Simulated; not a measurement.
# Pd3Er3Sn3, a composed functional: a self-consistent calculation at fixed positions

Program: an electronic-structure code (development build), plane waves with its own PAW datasets. The cell is a known structure type with other elements put in, then strained and with its atoms displaced. It was generated, and needn't be a real material.

## Input

Lengths are in Å, energies in eV and positions fractional. Keys for the starting density, mixing and convergence are left out.

```yaml
crystal:
  lattice:
    - [7.338282, -0.156292, 0.105774]
    - [-3.804494, 6.520691, -0.050047]
    - [0.056552, 0.001754, 4.001594]
  atoms:
    - { symbol: Pd, position: [0.334128, 0.685477, 0.008909] }
    - { symbol: Pd, position: [0.677075, 0.342233, 0.982839] }
    - { symbol: Er, position: [0.602845, 0.999236, 0.496424] }
    - { symbol: Er, position: [0.393274, 0.399254, 0.489698] }
    - { symbol: Er, position: [0.995552, 0.606062, 0.504168] }
    - { symbol: Pd, position: [0.011434, 0.00208, 0.500759] }
    - { symbol: Sn, position: [0.259672, 0.001324, 0.992222] }
    - { symbol: Sn, position: [0.741208, 0.733862, 0.015538] }
    - { symbol: Sn, position: [0.00207, 0.259306, 0.993186] }
kpoints:
  mp_grid: { grid: [3, 3, 5], shift: [0.0, 0.5, 0.0] }
magnetization:
  spin_polarized: false
scf:
  occupations: { method: fermi_dirac }
  lower_state_search: "off"
hamiltonian:
  pseudopotentials: { kind: paw }
  xc: { exchange: { rpw86: 0.21, pbe: 0.79 }, correlation: pbesol }
basis:
  ecutwfc: 420
```

## Result

- Free energy: -75452.8523 eV per cell, -8383.6503 eV per atom (its zero depends on the PAW datasets)
- Energy extrapolated to zero smearing: -75452.0060 eV per cell
- Valence electrons: 162
- k-points at the start of the run: 23
- Spin: not polarised

Electrons near each atom are the smooth valence density's integral over a sphere (radii in Å: Pd 1.40, Er 1.40, Sn 1.40). The spheres may overlap, only waves up to 11 Å⁻¹ are summed, and the values aren't ionic charges.

| Atom | Electrons |
|---|---|
| Pd 1 | 17.42 |
| Pd 2 | 17.43 |
| Er 3 | 20.07 |
| Er 4 | 20.07 |
| Er 5 | 20.10 |
| Pd 6 | 17.54 |
| Sn 7 | 12.45 |
| Sn 8 | 12.42 |
| Sn 9 | 12.41 |

Long-wave Fourier components of the smooth valence density, as the integral over the cell of the density times exp(-iG·r), in electrons:

| h k l | d, Å | Re | Im |
|---|---|---|---|
| 1 -1 0 | 6.490 | -1.85 | -2.38 |
| 0 1 0 | 6.438 | -0.49 | 1.60 |
| 1 0 0 | 6.258 | 0.11 | -0.61 |
| 0 0 1 | 4.000 | -6.84 | -0.31 |
| 1 -2 0 | 3.774 | 5.44 | 18.4 |
| 2 -1 0 | 3.666 | 9.76 | -18.3 |
| 1 1 0 | 3.638 | 7.17 | 10.3 |
| 1 -1 1 | 3.443 | -7.65 | -2.61 |
| 1 0 1 | 3.410 | -8.74 | 2.71 |
| 0 1 1 | 3.401 | -5.75 | 0.86 |
| 0 1 -1 | 3.395 | -10.2 | 0.36 |
| 1 -1 -1 | 3.369 | -12.1 | 1.80 |
| 1 0 -1 | 3.333 | -6.75 | -0.71 |
| 2 -2 0 | 3.245 | 16.0 | -1.69 |

This state isn't known to be the ground state. Spin polarisation was switched off, and a magnetic state may lie much lower.
